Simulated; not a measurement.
# Ca2Ti2N2, PBE with spin-orbit coupling: a self-consistent calculation at fixed positions

Program: an electronic-structure code (development build), plane waves with its own PAW datasets. The cell is a known structure type with other elements put in, at an estimated volume. It was generated, and needn't be a real material.

## Input

Lengths are in Å, energies in eV and positions fractional. Keys for the starting density, mixing and convergence are left out.

```yaml
crystal:
  lattice:
    - [3.680717, 0.0, 0.0]
    - [0.0, 3.680717, 0.0]
    - [0.0, 0.0, 7.204991]
  atoms:
    - { symbol: Ca, position: [0.0, 0.0, 0.25] }
    - { symbol: Ca, position: [0.0, 0.0, 0.75] }
    - { symbol: Ti, position: [0.5, 0.5, 0.0], spin: 1, spin_axis: [0.0, 0.0, 1.0] }
    - { symbol: Ti, position: [0.5, 0.5, 0.5], spin: -1, spin_axis: [0.0, 0.0, 1.0] }
    - { symbol: "N", position: [0.0, 0.5, 0.0] }
    - { symbol: "N", position: [0.5, 0.0, 0.5] }
kpoints:
  mp_grid: { grid: [5, 5, 3], shift: [0.5, 0.5, 0.5] }
magnetization:
  noncollinear: true
  spin_orbit: true
scf:
  occupations: { method: gaussian, width: 0.0136 }
hamiltonian:
  pseudopotentials: { kind: paw_fr }
  xc: pbe
basis:
  ecutwfc: 420
```

## Result

- Free energy: -9404.1643 eV per cell, -1567.3607 eV per atom (its zero depends on the PAW datasets)
- Energy extrapolated to zero smearing: -9404.1642 eV per cell
- Valence electrons: 54
- k-points at the start of the run: 12
- Spin: spinor wavefunctions
- Total spin moment of the cell: about (0.0, 0.0, 0.0) μB

Electrons near each atom are the smooth valence density's integral over a sphere (radii in Å: Ca 1.40, Ti 1.40, N 1.02). The spheres may overlap, only waves up to 11 Å⁻¹ are summed, and the values aren't ionic charges. The spin moments are the program's own, under a smooth weight round each atom that overlaps its neighbours', so an atom can show some of a neighbour's spin and they needn't add up to the total.

| Atom | Electrons | Spin moment (x, y, z), μB |
|---|---|---|
| Ca 1 | 8.62 | 0.00, 0.00, 0.00 |
| Ca 2 | 8.62 | 0.00, 0.00, 0.00 |
| Ti 3 | 11.67 | 0.00, 0.00, 0.44 |
| Ti 4 | 11.67 | 0.00, 0.00, -0.44 |
| N 5 | 5.05 | 0.00, 0.00, 0.02 |
| N 6 | 5.05 | 0.00, 0.00, -0.02 |

Long-wave Fourier components of the smooth valence density, as its integral over the cell times exp(-iG·r), in electrons:

| h k l | d, Å | Re | Im |
|---|---|---|---|
| 0 1 0 | 3.681 | -3.65 | 0.00 |
| 1 0 0 | 3.681 | -3.65 | 0.00 |
| 0 0 2 | 3.603 | 11.5 | 0.00 |
| 0 1 1 | 3.278 | -7.44 | 0.00 |
| 0 1 -1 | 3.278 | -7.44 | 0.00 |
| 1 0 1 | 3.278 | 7.44 | 0.00 |
| 1 0 -1 | 3.278 | 7.44 | 0.00 |
| 1 1 0 | 2.603 | 16.7 | 0.00 |
| 1 -1 0 | 2.603 | 16.7 | 0.00 |
| 0 1 2 | 2.575 | -22.5 | 0.00 |
| 0 1 -2 | 2.575 | -22.5 | 0.00 |
| 1 0 2 | 2.575 | -22.5 | 0.00 |
| 1 0 -2 | 2.575 | -22.5 | 0.00 |
| 1 1 2 | 2.110 | -2.06 | 0.00 |

This state isn't known to be the ground state.
